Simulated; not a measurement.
# Sm4Cs4Mn2, a composed functional: a self-consistent calculation at fixed positions

Program: an electronic-structure code (development build), plane waves with its own PAW datasets. The cell is a known structure type with other elements put in, at an estimated volume. It was generated, and needn't be a real material.

## Input

Lengths are in Å, energies in eV and positions fractional. Keys for the starting density, mixing and convergence are left out.

```yaml
crystal:
  lattice:
    - [0.0, 0.0, 6.612314]
    - [7.477849, 0.0, 0.0]
    - [3.738925, 6.901176, -3.306157]
  atoms:
    - { symbol: Sm, position: [0.8996, 0.2877, 0.7992] }
    - { symbol: Sm, position: [0.1004, 0.7123, 0.2008] }
    - { symbol: Sm, position: [0.6004, 0.0869, 0.2008] }
    - { symbol: Sm, position: [0.3996, 0.9131, 0.7992] }
    - { symbol: Cs, position: [0.14885, 0.19605, 0.2977] }
    - { symbol: Cs, position: [0.85115, 0.80395, 0.7023] }
    - { symbol: Cs, position: [0.35115, 0.49375, 0.7023] }
    - { symbol: Cs, position: [0.64885, 0.50625, 0.2977] }
    - { symbol: Mn, position: [0.25, 0.0, 0.0] }
    - { symbol: Mn, position: [0.75, 0.0, 0.0] }
kpoints:
  mp_grid: { grid: [3, 3, 3], shift: [0.0, 0.0, 0.0] }
magnetization:
  spin_polarized: false
scf:
  occupations: { method: fermi_dirac }
hamiltonian:
  pseudopotentials: { kind: paw }
  xc: { exchange: r2scan, correlation: pbesol }
basis:
  ecutwfc: 500
```

## Result

- Free energy: -63644.9326 eV per cell, -6364.4933 eV per atom (its zero depends on the PAW datasets)
- Energy extrapolated to zero smearing: -63644.5580 eV per cell
- Valence electrons: 130
- k-points at the start of the run: 14 (the crystal's symmetry wasn't imposed)
- Spin: not polarised

Electrons near each atom are the smooth valence density's integral over a sphere (radii in Å: Sm 1.40, Cs 1.40, Mn 1.40). The spheres may overlap, only waves up to 11 Å⁻¹ are summed, and the values aren't ionic charges.

| Atom | Electrons |
|---|---|
| Sm 1 | 13.97 |
| Sm 2 | 13.97 |
| Sm 3 | 13.97 |
| Sm 4 | 13.97 |
| Cs 5 | 6.74 |
| Cs 6 | 6.74 |
| Cs 7 | 6.74 |
| Cs 8 | 6.74 |
| Mn 9 | 14.76 |
| Mn 10 | 14.76 |

Long-wave Fourier components of the smooth valence density, as its integral over the cell times exp(-iG·r), in electrons:

| h k l | d, Å | Re | Im |
|---|---|---|---|
| 0 0 1 | 6.901 | 36.9 | 0.00 |
| 0 1 1 | 6.575 | 35.9 | 0.00 |
| 0 1 0 | 6.575 | 35.9 | 0.00 |
| 1 1 1 | 4.024 | 23.9 | 0.00 |
| 1 -1 -2 | 4.024 | 23.9 | 0.00 |
| 1 -1 0 | 4.024 | -23.9 | 0.00 |
| 1 1 -1 | 4.024 | -23.9 | 0.00 |
| 0 1 2 | 3.918 | 28.4 | 0.00 |
| 0 1 -1 | 3.918 | 28.4 | 0.00 |
| 0 2 1 | 3.739 | -12.0 | 0.00 |
| 0 0 2 | 3.451 | -21.8 | 0.00 |
| 2 0 -1 | 3.306 | 29.3 | 0.00 |
| 0 2 2 | 3.287 | 15.5 | 0.00 |
| 0 2 0 | 3.287 | 15.5 | 0.00 |

This state isn't known to be the ground state.
